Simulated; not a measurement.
# MnCuAg2S4, a composed functional: a self-consistent calculation at fixed positions

Program: an electronic-structure code (development build), plane waves with its own PAW datasets. The cell is a known structure type with other elements put in, at an estimated volume. It was generated, and needn't be a real material.

## Input

Lengths are in Å, energies in eV and positions fractional. Keys for the starting density, mixing and convergence are left out.

```yaml
crystal:
  lattice:
    - [0.0, 5.58308591, 0.0]
    - [5.58308591, 0.0, 0.0]
    - [2.79154295, 2.79154295, -5.33019338]
  atoms:
    - { symbol: Mn, position: [0.0, 0.0, 0.0] }
    - { symbol: Cu, position: [0.5, 0.5, 0.0] }
    - { symbol: Ag, position: [0.25, 0.75, 0.5] }
    - { symbol: Ag, position: [0.75, 0.25, 0.5] }
    - { symbol: S, position: [0.377, 0.377, 0.736] }
    - { symbol: S, position: [0.623, 0.113, 0.264] }
    - { symbol: S, position: [0.887, 0.887, 0.736] }
    - { symbol: S, position: [0.113, 0.623, 0.264] }
kpoints:
  mp_grid: { grid: [4, 4, 4], shift: [0.0, 0.0, 0.0] }
magnetization:
  spin_polarized: false
scf:
  occupations: { method: fermi_dirac }
  lower_state_search: "off"
hamiltonian:
  pseudopotentials: { kind: paw }
  xc: { exchange: r2scan, correlation: pbe }
basis:
  ecutwfc: 500
```

## Result

- Free energy: -29363.9765 eV per cell, -3670.4971 eV per atom (its zero depends on the PAW datasets)
- Energy extrapolated to zero smearing: -29363.8711 eV per cell
- Valence electrons: 96
- k-points at the start of the run: 13
- Spin: not polarised

Electrons near each atom are the smooth valence density's integral over a sphere (radii in Å: Mn 1.40, Cu 1.40, Ag 1.40, S 1.32). The spheres may overlap, only waves up to 11 Å⁻¹ are summed, and the values aren't ionic charges.

| Atom | Electrons |
|---|---|
| Mn 1 | 14.21 |
| Cu 2 | 18.27 |
| Ag 3 | 18.36 |
| Ag 4 | 18.36 |
| S 5 | 5.46 |
| S 6 | 5.46 |
| S 7 | 5.46 |
| S 8 | 5.46 |

Long-wave Fourier components of the smooth valence density, as its integral over the cell times exp(-iG·r), in electrons:

| h k l | d, Å | Re | Im |
|---|---|---|---|
| 0 0 1 | 5.330 | -4.19 | 0.00 |
| 0 1 1 | 4.946 | -3.84 | 0.00 |
| 1 0 1 | 4.946 | -3.84 | 0.00 |
| 0 1 0 | 4.946 | -3.84 | 0.00 |
| 1 0 0 | 4.946 | -3.84 | 0.00 |
| 1 1 1 | 3.948 | -1.67 | 0.00 |
| 1 -1 0 | 3.948 | -1.67 | 0.00 |
| 1 -1 1 | 3.172 | 51.6 | 11.4 |
| 1 -1 -1 | 3.172 | 51.6 | -11.4 |
| 1 1 0 | 3.172 | 51.6 | 11.4 |
| 1 1 2 | 3.172 | 51.6 | -11.4 |
| 0 1 2 | 2.998 | -4.55 | 0.00 |
| 0 1 -1 | 2.998 | -4.55 | 0.00 |
| 1 0 2 | 2.998 | -4.55 | 0.00 |

This state isn't known to be the ground state.
